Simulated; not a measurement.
# Nb4B8Co4, r2SCAN: a self-consistent calculation at fixed positions

Program: an electronic-structure code (development build), plane waves with its own PAW datasets. The cell is a slab in vacuum. It was generated, and needn't be a real material.

## Input

Lengths are in Å, energies in eV and positions fractional. Keys for the starting density, mixing and convergence are left out.

```yaml
crystal:
  lattice:
    - [3.163106, 0.0, 0.0]
    - [0.056041, -6.097577, 0.0]
    - [0.0, 0.0, 19.246306]
  atoms:
    - { symbol: Nb, position: [0.263334, 0.14115, 0.057504] }
    - { symbol: Nb, position: [0.763958, 0.406791, 0.271888] }
    - { symbol: Nb, position: [0.262621, 0.64806, 0.159891] }
    - { symbol: Nb, position: [0.784639, 0.907282, 0.373679] }
    - { symbol: B, position: [0.274902, 0.21922, 0.34375] }
    - { symbol: B, position: [0.754341, 0.352492, 0.133453] }
    - { symbol: B, position: [0.273274, 0.709786, 0.295431] }
    - { symbol: B, position: [0.750979, 0.846159, 0.081019] }
    - { symbol: B, position: [0.265867, 0.2594, 0.173467] }
    - { symbol: B, position: [0.766413, 0.302676, 0.388672] }
    - { symbol: B, position: [0.255995, 0.747223, 0.040546] }
    - { symbol: B, position: [0.766854, 0.783727, 0.256071] }
    - { symbol: Co, position: [0.283764, 0.031441, 0.263586] }
    - { symbol: Co, position: [0.750443, 0.513216, 0.050251] }
    - { symbol: Co, position: [0.279347, 0.545713, 0.378185] }
    - { symbol: Co, position: [0.765831, 0.031787, 0.16152] }
kpoints:
  mp_grid: { grid: [6, 3, 1], shift: [0.0, 0.0, 0.0] }
magnetization:
  spin_polarized: false
scf:
  occupations: { method: fermi_dirac }
  lower_state_search: "off"
hamiltonian:
  pseudopotentials: { kind: paw }
  xc: r2scan
basis:
  ecutwfc: 500
```

## Result

- Free energy: -40033.0855 eV per cell, -2502.0678 eV per atom (its zero depends on the PAW datasets)
- Energy extrapolated to zero smearing: -40032.8936 eV per cell
- Valence electrons: 144
- k-points at the start of the run: 10
- Spin: not polarised

Electrons near each atom are the smooth valence density's integral over a sphere (radii in Å: Nb 1.40, B 1.15, Co 1.39). The spheres may overlap, only waves up to 11 Å⁻¹ are summed, and the values aren't ionic charges.

| Atom | Electrons |
|---|---|
| Nb 1 | 11.35 |
| Nb 2 | 11.54 |
| Nb 3 | 11.46 |
| Nb 4 | 11.27 |
| B 5 | 3.24 |
| B 6 | 3.37 |
| B 7 | 3.40 |
| B 8 | 3.25 |
| B 9 | 3.18 |
| B 10 | 2.88 |
| B 11 | 2.90 |
| B 12 | 3.18 |
| Co 13 | 17.49 |
| Co 14 | 17.20 |
| Co 15 | 17.23 |
| Co 16 | 17.59 |

Long-wave Fourier components of the smooth valence density, as the integral over the cell of the density times exp(-iG·r), in electrons:

| h k l | d, Å | Re | Im |
|---|---|---|---|
| 0 0 1 | 19.246 | 23.3 | -102 |
| 0 0 2 | 9.623 | -21.2 | -10.6 |
| 0 0 3 | 6.415 | 17.9 | -23.5 |
| 0 1 0 | 6.098 | -0.36 | -0.07 |
| 0 1 1 | 5.813 | 0.83 | -12.4 |
| 0 1 -1 | 5.813 | 1.73 | 1.19 |
| 0 1 2 | 5.151 | -24.1 | -7.00 |
| 0 1 -2 | 5.151 | -12.5 | 11.6 |
| 0 0 4 | 4.812 | -15.4 | -18.6 |
| 0 1 3 | 4.420 | -10.5 | 18.4 |
| 0 1 -3 | 4.420 | -23.0 | -17.6 |
| 0 0 5 | 3.849 | 8.96 | -4.54 |
| 0 1 4 | 3.777 | -0.04 | 0.93 |
| 0 1 -4 | 3.777 | 11.3 | -21.6 |

This state isn't known to be the ground state. Spin polarisation was switched off, and a magnetic state may lie much lower.
